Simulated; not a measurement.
# Y, a composed functional: a self-consistent calculation at fixed positions

Program: an electronic-structure code (development build), plane waves with its own PAW datasets. The cell is a known structure type with other elements put in, then strained and with its atoms displaced. It was generated, and needn't be a real material.

## Input

Lengths are in Å, energies in eV and positions fractional. Keys for the starting density, mixing and convergence are left out.

```yaml
crystal:
  lattice:
    - [0.013034, 2.540046, 2.541962]
    - [2.51444, 0.023725, 2.531271]
    - [2.480076, 2.494991, 0.05809]
  atoms:
    - { symbol: "Y", position: [0.963948, 0.01427, 0.95046] }
kpoints:
  mp_grid: { grid: [6, 6, 6], shift: [0.5, 0.5, 0.0] }
magnetization:
  spin_polarized: false
scf:
  occupations: { method: fermi_dirac, width: 0.0964 }
  lower_state_search: "off"
hamiltonian:
  pseudopotentials: { kind: paw }
  xc: { exchange: slater, correlation: pbe }
basis:
  ecutwfc: 420
```

## Result

- Free energy: -3701.8273 eV per cell, -3701.8273 eV per atom (its zero depends on the PAW datasets)
- Energy extrapolated to zero smearing: -3701.8027 eV per cell
- Valence electrons: 11
- k-points at the start of the run: 108
- Spin: not polarised

Electrons near each atom are the smooth valence density's integral over a sphere (radii in Å: Y 1.40). The spheres may overlap, only waves up to 11 Å⁻¹ are summed, and the values aren't ionic charges.

| Atom | Electrons |
|---|---|
| Y 1 | 8.87 |

Long-wave Fourier components of the smooth valence density, as its integral over the cell times exp(-iG·r), in electrons:

| h k l | d, Å | Re | Im |
|---|---|---|---|
| 1 1 1 | 2.924 | 4.52 | 2.17 |
| 1 0 0 | 2.904 | 4.84 | 1.12 |
| 0 1 0 | 2.888 | 4.92 | -0.44 |
| 0 0 1 | 2.835 | 4.60 | 1.48 |
| 1 1 0 | 2.506 | 4.13 | 0.57 |
| 1 0 1 | 2.505 | 3.57 | 2.13 |
| 0 1 1 | 2.490 | 4.03 | 0.91 |
| 2 1 1 | 1.797 | 1.77 | 1.42 |
| 1 2 1 | 1.784 | 2.08 | 0.78 |
| 1 -1 0 | 1.774 | 2.09 | 0.68 |
| 1 1 2 | 1.758 | 1.55 | 1.48 |
| 1 0 -1 | 1.750 | 2.10 | -0.18 |
| 0 1 -1 | 1.748 | 1.93 | -0.82 |
| 2 2 1 | 1.529 | 1.12 | 0.74 |

This state isn't known to be the ground state.
